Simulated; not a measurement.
# Lu4Co4Si4, r2SCAN +U: a self-consistent calculation at fixed positions

Program: an electronic-structure code (development build), plane waves with its own PAW datasets. The cell is a known structure type with other elements put in, at an estimated volume. It was generated, and needn't be a real material.

## Input

Lengths are in Å, energies in eV and positions fractional. Keys for the starting density, mixing and convergence are left out.

```yaml
crystal:
  lattice:
    - [6.472847, 0.0, 0.0]
    - [0.0, 3.910063, 0.0]
    - [0.0, 0.0, 7.453951]
  atoms:
    - { symbol: Lu, position: [0.025, 0.25, 0.82161] }
    - { symbol: Lu, position: [0.475, 0.75, 0.32161] }
    - { symbol: Lu, position: [0.525, 0.25, 0.67839] }
    - { symbol: Lu, position: [0.975, 0.75, 0.17839] }
    - { symbol: Co, position: [0.14461, 0.25, 0.4399] }
    - { symbol: Co, position: [0.35539, 0.75, 0.9399] }
    - { symbol: Co, position: [0.64461, 0.25, 0.0601] }
    - { symbol: Co, position: [0.85539, 0.75, 0.5601] }
    - { symbol: Si, position: [0.2666, 0.25, 0.1243] }
    - { symbol: Si, position: [0.2334, 0.75, 0.6243] }
    - { symbol: Si, position: [0.7666, 0.25, 0.3757] }
    - { symbol: Si, position: [0.7334, 0.75, 0.8757] }
kpoints:
  mp_grid: { grid: [3, 5, 3], shift: [0.5, 0.5, 0.0] }
magnetization:
  spin_polarized: false
scf:
  occupations: { method: fermi_dirac, width: 0.0361 }
  lower_state_search: "off"
hamiltonian:
  pseudopotentials: { kind: paw }
  xc: r2scan
  hubbard:
    projectors: all-electron-ortho-atomic
    sites: [{ species: Lu, l: f, u_eff: 2.86 }]
basis:
  ecutwfc: 500
```

## Result

- Free energy: -82064.0512 eV per cell, -6838.6709 eV per atom (its zero depends on the PAW datasets)
- Energy extrapolated to zero smearing: -82064.0403 eV per cell
- Valence electrons: 184
- k-points at the start of the run: 12
- Spin: not polarised

Electrons near each atom are the smooth valence density's integral over a sphere (radii in Å: Lu 1.40, Co 1.39, Si 1.40). The spheres may overlap, only waves up to 11 Å⁻¹ are summed, and the values aren't ionic charges.

| Atom | Electrons |
|---|---|
| Lu 1 | 23.09 |
| Lu 2 | 23.09 |
| Lu 3 | 23.09 |
| Lu 4 | 23.09 |
| Co 5 | 16.81 |
| Co 6 | 16.81 |
| Co 7 | 16.81 |
| Co 8 | 16.81 |
| Si 9 | 3.70 |
| Si 10 | 3.70 |
| Si 11 | 3.70 |
| Si 12 | 3.70 |

Eigenvalues of the Hubbard occupation matrices (for one spin):

- Lu 1 4f: 1.00 1.00 1.00 1.00 1.00 1.00 1.00
- Lu 2 4f: 1.00 1.00 1.00 1.00 1.00 1.00 1.00
- Lu 3 4f: 1.00 1.00 1.00 1.00 1.00 1.00 1.00
- Lu 4 4f: 1.00 1.00 1.00 1.00 1.00 1.00 1.00

Long-wave Fourier components of the smooth valence density, as its integral over the cell times exp(-iG·r), in electrons:

| h k l | d, Å | Re | Im |
|---|---|---|---|
| 1 0 1 | 4.887 | 1.30 | 0.00 |
| 1 0 -1 | 4.887 | 1.30 | 0.00 |
| 0 0 2 | 3.727 | -7.24 | 0.00 |
| 0 1 1 | 3.463 | 42.5 | 0.00 |
| 0 1 -1 | 3.463 | -42.5 | 0.00 |
| 2 0 0 | 3.236 | 50.1 | 0.00 |
| 1 0 2 | 3.230 | 31.8 | 0.00 |
| 1 0 -2 | 3.230 | -31.8 | 0.00 |
| 1 1 1 | 3.053 | 29.5 | 0.00 |
| 1 1 -1 | 3.053 | 29.5 | 0.00 |
| 1 -1 1 | 3.053 | -29.5 | 0.00 |
| 1 -1 -1 | 3.053 | -29.5 | 0.00 |
| 2 0 1 | 2.969 | 1.67 | 0.00 |
| 2 0 -1 | 2.969 | -1.67 | 0.00 |

This state isn't known to be the ground state.
